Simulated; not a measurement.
# Be6As4, r2SCAN: a self-consistent calculation at fixed positions

Program: an electronic-structure code (development build), plane waves with its own PAW datasets. The cell is a known structure type with other elements put in, then strained and with its atoms displaced. It was generated, and needn't be a real material.

## Input

Lengths are in Å, energies in eV and positions fractional. Keys for the starting density, mixing and convergence are left out.

```yaml
crystal:
  lattice:
    - [5.562778, -0.097645, 0.024941]
    - [-0.097645, 5.396588, -0.014304]
    - [0.024941, -0.014304, 5.602546]
  atoms:
    - { symbol: Be, position: [0.999854, 0.497323, 0.519917] }
    - { symbol: Be, position: [0.993033, 0.483429, 0.99468] }
    - { symbol: Be, position: [0.495679, 0.001448, 0.48548] }
    - { symbol: Be, position: [0.988507, 0.002878, 0.50757] }
    - { symbol: Be, position: [0.495594, 0.013347, 0.989087] }
    - { symbol: Be, position: [0.517881, 0.496135, 0.999522] }
    - { symbol: As, position: [0.240107, 0.264639, 0.25404] }
    - { symbol: As, position: [0.248579, 0.758088, 0.748594] }
    - { symbol: As, position: [0.744208, 0.741743, 0.257895] }
    - { symbol: As, position: [0.743662, 0.245702, 0.743529] }
kpoints:
  mp_grid: { grid: [3, 4, 3], shift: [0.5, 0.5, 0.5] }
magnetization:
  spin_polarized: false
scf:
  occupations: { method: fermi_dirac }
  lower_state_search: "off"
hamiltonian:
  pseudopotentials: { kind: paw }
  xc: r2scan
basis:
  ecutwfc: 500
```

## Result

- Free energy: -20017.2732 eV per cell, -2001.7273 eV per atom (its zero depends on the PAW datasets)
- Energy extrapolated to zero smearing: -20017.2669 eV per cell
- Valence electrons: 72
- k-points at the start of the run: 18
- Spin: not polarised

Electrons near each atom are the smooth valence density's integral over a sphere (radii in Å: Be 1.31, As 1.40). The spheres may overlap, only waves up to 11 Å⁻¹ are summed, and the values aren't ionic charges.

| Atom | Electrons |
|---|---|
| Be 1 | 1.74 |
| Be 2 | 1.66 |
| Be 3 | 1.68 |
| Be 4 | 1.70 |
| Be 5 | 1.67 |
| Be 6 | 1.68 |
| As 7 | 14.26 |
| As 8 | 14.28 |
| As 9 | 14.25 |
| As 10 | 14.39 |

Long-wave Fourier components of the smooth valence density, as its integral over the cell times exp(-iG·r), in electrons:

| h k l | d, Å | Re | Im |
|---|---|---|---|
| 0 0 1 | 5.602 | -1.64 | 0.22 |
| 1 0 0 | 5.560 | -0.04 | 0.20 |
| 0 1 0 | 5.394 | -0.86 | -0.25 |
| 1 0 1 | 3.964 | -1.48 | -1.05 |
| 1 -1 0 | 3.942 | -1.63 | 0.69 |
| 1 0 -1 | 3.929 | -1.47 | -0.09 |
| 0 1 -1 | 3.895 | -1.46 | -2.56 |
| 0 1 1 | 3.876 | -1.37 | 2.41 |
| 1 1 0 | 3.804 | -1.37 | -0.53 |
| 1 -1 1 | 3.239 | 2.00 | -42.6 |
| 1 -1 -1 | 3.209 | -2.49 | 41.9 |
| 1 1 1 | 3.151 | -0.60 | 41.5 |
| 1 1 -1 | 3.144 | 1.13 | -41.6 |
| 0 0 2 | 2.801 | -36.2 | 0.49 |

This state isn't known to be the ground state.
